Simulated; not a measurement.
# EuCl2, PBE +U with spin-orbit coupling: a self-consistent calculation at fixed positions

Program: an electronic-structure code (development build), plane waves with its own PAW datasets. The cell is a known structure type with other elements put in, at an estimated volume. It was generated, and needn't be a real material.

## Input

Lengths are in Å, energies in eV and positions fractional. Keys for the starting density, mixing and convergence are left out.

```yaml
crystal:
  lattice:
    - [0.0, 3.51492477, 3.51492477]
    - [3.51492477, 0.0, 3.51492477]
    - [3.51492477, 3.51492477, 0.0]
  atoms:
    - { symbol: Eu, position: [0.0, 0.0, 0.0] }
    - { symbol: Cl, position: [0.25, 0.25, 0.25] }
    - { symbol: Cl, position: [0.75, 0.75, 0.75] }
kpoints:
  mp_grid: { grid: [5, 5, 5], shift: [0.0, 0.0, 0.0] }
magnetization:
  noncollinear: true
  spin_orbit: true
scf:
  occupations: { method: fermi_dirac, width: 0.0435 }
hamiltonian:
  pseudopotentials: { kind: paw_fr }
  xc: pbe
  hubbard:
    projectors: all-electron-ortho-atomic
    sites: [{ species: Eu, l: f, u_eff: 2.35 }]
basis:
  ecutwfc: 420
```

## Result

- Free energy: -10934.8584 eV per cell, -3644.9528 eV per atom (its zero depends on the PAW datasets)
- Energy extrapolated to zero smearing: -10934.8273 eV per cell
- Valence electrons: 31
- k-points at the start of the run: 63 (the crystal's symmetry wasn't imposed)
- Spin: spinor wavefunctions, with every site's spin moment under 0.01 μB

Electrons near each atom are the smooth valence density's integral over a sphere (radii in Å: Eu 1.40, Cl 1.28). The spheres may overlap, only waves up to 11 Å⁻¹ are summed, and the values aren't ionic charges.

| Atom | Electrons |
|---|---|
| Eu 1 | 14.71 |
| Cl 2 | 6.24 |
| Cl 3 | 6.24 |

Eigenvalues of the Hubbard occupation matrices (spin and orbital together):

- Eu 1 4f: 0.00 0.00 0.00 0.00 0.01 0.01 0.46 0.46 0.99 0.99 0.99 0.99 0.99 0.99

Long-wave Fourier components of the smooth valence density, as the integral over the cell of the density times exp(-iG·r), in electrons:

| h k l | d, Å | Re | Im |
|---|---|---|---|
| 0 0 1 | 4.059 | 12.0 | 0.00 |
| 0 1 0 | 4.059 | 12.0 | 0.00 |
| 1 0 0 | 4.059 | 12.0 | 0.00 |
| 1 1 1 | 4.059 | 12.0 | 0.00 |
| 0 1 1 | 3.515 | 2.39 | 0.00 |
| 1 0 1 | 3.515 | 2.39 | 0.00 |
| 1 1 0 | 3.515 | 2.39 | 0.00 |
| 0 1 -1 | 2.485 | 13.2 | 0.00 |
| 1 0 -1 | 2.485 | 13.2 | 0.00 |
| 1 1 2 | 2.485 | 13.2 | 0.00 |
| 1 2 1 | 2.485 | 13.2 | 0.00 |
| 1 -1 0 | 2.485 | 13.2 | 0.00 |
| 2 1 1 | 2.485 | 13.2 | 0.00 |
| 0 1 2 | 2.120 | 6.63 | 0.00 |

A later search on this cell and these settings reached a lower state, so the state above isn't the ground state.
